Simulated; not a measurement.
# C2Tl2O8, a composed functional: a self-consistent calculation at fixed positions

Program: an electronic-structure code (development build), plane waves with its own PAW datasets. The cell is a known structure type with other elements put in, at an estimated volume. It was generated, and needn't be a real material.

## Input

Lengths are in Å, energies in eV and positions fractional. Keys for the starting density, mixing and convergence are left out.

```yaml
crystal:
  lattice:
    - [2.579909, 3.830411, 0.0]
    - [2.579909, -3.830411, 0.0]
    - [0.0, 0.0, -6.762756]
  atoms:
    - { symbol: C, position: [0.358, 0.642, 0.75] }
    - { symbol: C, position: [0.642, 0.358, 0.25] }
    - { symbol: Tl, position: [0.0, 0.0, 0.0] }
    - { symbol: Tl, position: [0.0, 0.0, 0.5] }
    - { symbol: O, position: [0.706, 0.766, 0.75] }
    - { symbol: O, position: [0.294, 0.234, 0.25] }
    - { symbol: O, position: [0.766, 0.706, 0.25] }
    - { symbol: O, position: [0.234, 0.294, 0.75] }
    - { symbol: O, position: [0.246, 0.754, 0.93] }
    - { symbol: O, position: [0.754, 0.246, 0.43] }
    - { symbol: O, position: [0.754, 0.246, 0.07] }
    - { symbol: O, position: [0.246, 0.754, 0.57] }
kpoints:
  mp_grid: { grid: [4, 4, 3], shift: [0.0, 0.0, 0.5] }
magnetization:
  spin_polarized: false
scf:
  occupations: { method: fermi_dirac }
  lower_state_search: "off"
hamiltonian:
  pseudopotentials: { kind: paw }
  xc: { exchange: slater, correlation: none }
basis:
  ecutwfc: 420
```

## Result

- Free energy: -26597.8588 eV per cell, -2216.4882 eV per atom (its zero depends on the PAW datasets)
- Energy extrapolated to zero smearing: -26597.7328 eV per cell
- Valence electrons: 82
- k-points at the start of the run: 14
- Spin: not polarised

Electrons near each atom are the smooth valence density's integral over a sphere (radii in Å: C 1.06, Tl 1.40, O 0.95). The spheres may overlap, only waves up to 11 Å⁻¹ are summed, and the values aren't ionic charges.

| Atom | Electrons |
|---|---|
| C 1 | 4.56 |
| C 2 | 4.56 |
| Tl 3 | 11.82 |
| Tl 4 | 11.82 |
| O 5 | 5.69 |
| O 6 | 5.69 |
| O 7 | 5.69 |
| O 8 | 5.69 |
| O 9 | 5.70 |
| O 10 | 5.70 |
| O 11 | 5.70 |
| O 12 | 5.70 |

Long-wave Fourier components of the smooth valence density, as its integral over the cell times exp(-iG·r), in electrons:

| h k l | d, Å | Re | Im |
|---|---|---|---|
| 0 1 0 | 4.280 | 13.4 | 0.00 |
| 1 0 0 | 4.280 | 13.4 | 0.00 |
| 1 -1 0 | 3.830 | 14.2 | 0.00 |
| 0 1 1 | 3.616 | -12.1 | 0.00 |
| 0 1 -1 | 3.616 | 12.1 | 0.00 |
| 1 0 1 | 3.616 | 12.1 | 0.00 |
| 1 0 -1 | 3.616 | -12.1 | 0.00 |
| 0 0 2 | 3.381 | 4.02 | 0.00 |
| 1 -1 1 | 3.333 | -10.5 | 0.00 |
| 1 -1 -1 | 3.333 | 10.5 | 0.00 |
| 0 1 2 | 2.653 | 15.6 | 0.00 |
| 0 1 -2 | 2.653 | 15.6 | 0.00 |
| 1 0 2 | 2.653 | 15.6 | 0.00 |
| 1 0 -2 | 2.653 | 15.6 | 0.00 |

This state isn't known to be the ground state.
